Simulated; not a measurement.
# Ru4Sb4, a composed functional: a self-consistent calculation at fixed positions

Program: an electronic-structure code (development build), plane waves with its own PAW datasets. The cell is strained, with displaced atoms. It was generated, and needn't be a real material.

## Input

Lengths are in Å, energies in eV and positions fractional. Keys for the starting density, mixing and convergence are left out.

```yaml
crystal:
  lattice:
    - [5.916945, -0.060505, -0.080584]
    - [-0.03758, 3.6938, 0.083237]
    - [-0.088951, 0.147929, 6.42985]
  atoms:
    - { symbol: Ru, position: [0.014171, 0.245262, 0.200661] }
    - { symbol: Ru, position: [0.502472, 0.762908, 0.700689] }
    - { symbol: Ru, position: [0.503946, 0.241482, 0.304911] }
    - { symbol: Ru, position: [0.005607, 0.738931, 0.79914] }
    - { symbol: Sb, position: [0.202419, 0.266003, 0.576801] }
    - { symbol: Sb, position: [0.30422, 0.73068, 0.077926] }
    - { symbol: Sb, position: [0.681149, 0.225595, 0.91771] }
    - { symbol: Sb, position: [0.792649, 0.742855, 0.429378] }
kpoints:
  mp_grid: { grid: [2, 4, 2], shift: [0, 0, 0] }
magnetization:
  spin_polarized: false
scf:
  occupations: { method: fermi_dirac, width: 0.0119 }
hamiltonian:
  pseudopotentials: { kind: paw }
  xc: { preset: r2scan0, exx: 0.177 }
basis:
  ecutwfc: 500
```

## Result

The hybrid ran on the mesh above. Its free energy and density were then corrected to a 3×5×3 mesh, by adding the change that an r2SCAN run showed between the two meshes.

- Free energy: -49555.7141 eV per cell, -6194.4643 eV per atom (its zero depends on the PAW datasets)
- Valence electrons: 124
- k-points at the start of the run: 12
- Spin: not polarised

Electrons near each atom are the smooth valence density's integral over a sphere (radii in Å: Ru 1.40, Sb 1.40). The spheres may overlap, only waves up to 11 Å⁻¹ are summed, and the values aren't ionic charges.

| Atom | Electrons |
|---|---|
| Ru 1 | 15.37 |
| Ru 2 | 15.59 |
| Ru 3 | 15.50 |
| Ru 4 | 15.42 |
| Sb 5 | 13.43 |
| Sb 6 | 13.47 |
| Sb 7 | 13.40 |
| Sb 8 | 13.42 |

Long-wave Fourier components of the smooth valence density, as its integral over the cell times exp(-iG·r), in electrons:

| h k l | d, Å | Re | Im |
|---|---|---|---|
| 0 0 1 | 6.423 | -0.97 | 0.94 |
| 1 0 0 | 5.914 | -2.52 | -1.51 |
| 1 0 -1 | 4.410 | 3.47 | -1.00 |
| 1 0 1 | 4.294 | 1.59 | -1.79 |
| 0 1 0 | 3.690 | -0.09 | 0.06 |
| 0 1 1 | 3.264 | -21.3 | 0.61 |
| 0 0 2 | 3.212 | -12.0 | 0.40 |
| 1 -1 0 | 3.159 | -1.16 | 2.32 |
| 0 1 -1 | 3.139 | 22.3 | 0.00 |
| 1 1 0 | 3.104 | -3.54 | 3.32 |
| 2 0 0 | 2.957 | 11.0 | -4.86 |
| 1 -1 -1 | 2.896 | -28.2 | 3.29 |
| 1 0 -2 | 2.854 | 25.6 | 2.23 |
| 1 1 1 | 2.821 | 26.4 | 0.80 |

This state isn't known to be the ground state.
